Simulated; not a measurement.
# LaPtGe3, r2SCAN: a self-consistent calculation at fixed positions

Program: an electronic-structure code (development build), plane waves with its own PAW datasets. The cell is a known structure type with other elements put in, then strained and with its atoms displaced. It was generated, and needn't be a real material.

## Input

Lengths are in Å, energies in eV and positions fractional. Keys for the starting density, mixing and convergence are left out.

```yaml
crystal:
  lattice:
    - [0.005102, 4.49281, -0.052913]
    - [4.464061, 0.005102, -0.018769]
    - [2.255738, 2.308602, -4.979707]
  atoms:
    - { symbol: La, position: [0.985208, 0.986263, 0.014897] }
    - { symbol: Pt, position: [0.636184, 0.697886, 0.698496] }
    - { symbol: Ge, position: [0.402447, 0.43552, 0.205084] }
    - { symbol: Ge, position: [0.705757, 0.246694, 0.530891] }
    - { symbol: Ge, position: [0.241536, 0.740965, 0.517211] }
kpoints:
  mp_grid: { grid: [5, 5, 4], shift: [0.0, 0.5, 0.5] }
magnetization:
  spin_polarized: false
scf:
  occupations: { method: methfessel_paxton, width: 0.07 }
  lower_state_search: "off"
hamiltonian:
  pseudopotentials: { kind: paw }
  xc: r2scan
basis:
  ecutwfc: 500
```

## Result

- Free energy: -31713.4833 eV per cell, -6342.6967 eV per atom (its zero depends on the PAW datasets)
- Energy extrapolated to zero smearing: -31713.4832 eV per cell
- Valence electrons: 71
- k-points at the start of the run: 50
- Spin: not polarised

Electrons near each atom are the smooth valence density's integral over a sphere (radii in Å: La 1.40, Pt 1.40, Ge 1.40). The spheres may overlap, only waves up to 11 Å⁻¹ are summed, and the values aren't ionic charges.

| Atom | Electrons |
|---|---|
| La 1 | 8.19 |
| Pt 2 | 17.41 |
| Ge 3 | 13.06 |
| Ge 4 | 13.33 |
| Ge 5 | 13.21 |

Long-wave Fourier components of the smooth valence density, as its integral over the cell times exp(-iG·r), in electrons:

| h k l | d, Å | Re | Im |
|---|---|---|---|
| 0 0 1 | 4.943 | -17.8 | 5.42 |
| 1 0 1 | 4.127 | -8.09 | -4.73 |
| 0 1 1 | 4.081 | -10.6 | 0.26 |
| 0 1 0 | 4.056 | -9.09 | 8.97 |
| 1 0 0 | 4.053 | -14.6 | 3.93 |
| 1 1 1 | 3.170 | 5.17 | -5.68 |
| 1 -1 0 | 3.163 | 4.99 | 3.90 |
| 1 1 2 | 2.696 | 20.3 | -1.17 |
| 1 0 2 | 2.688 | 15.7 | 6.16 |
| 1 -1 1 | 2.677 | 19.0 | -1.38 |
| 0 1 2 | 2.662 | 14.4 | 2.23 |
| 1 -1 -1 | 2.651 | 21.4 | 4.56 |
| 1 1 0 | 2.641 | 20.3 | 3.58 |
| 0 1 -1 | 2.640 | 13.2 | -8.42 |

This state isn't known to be the ground state.
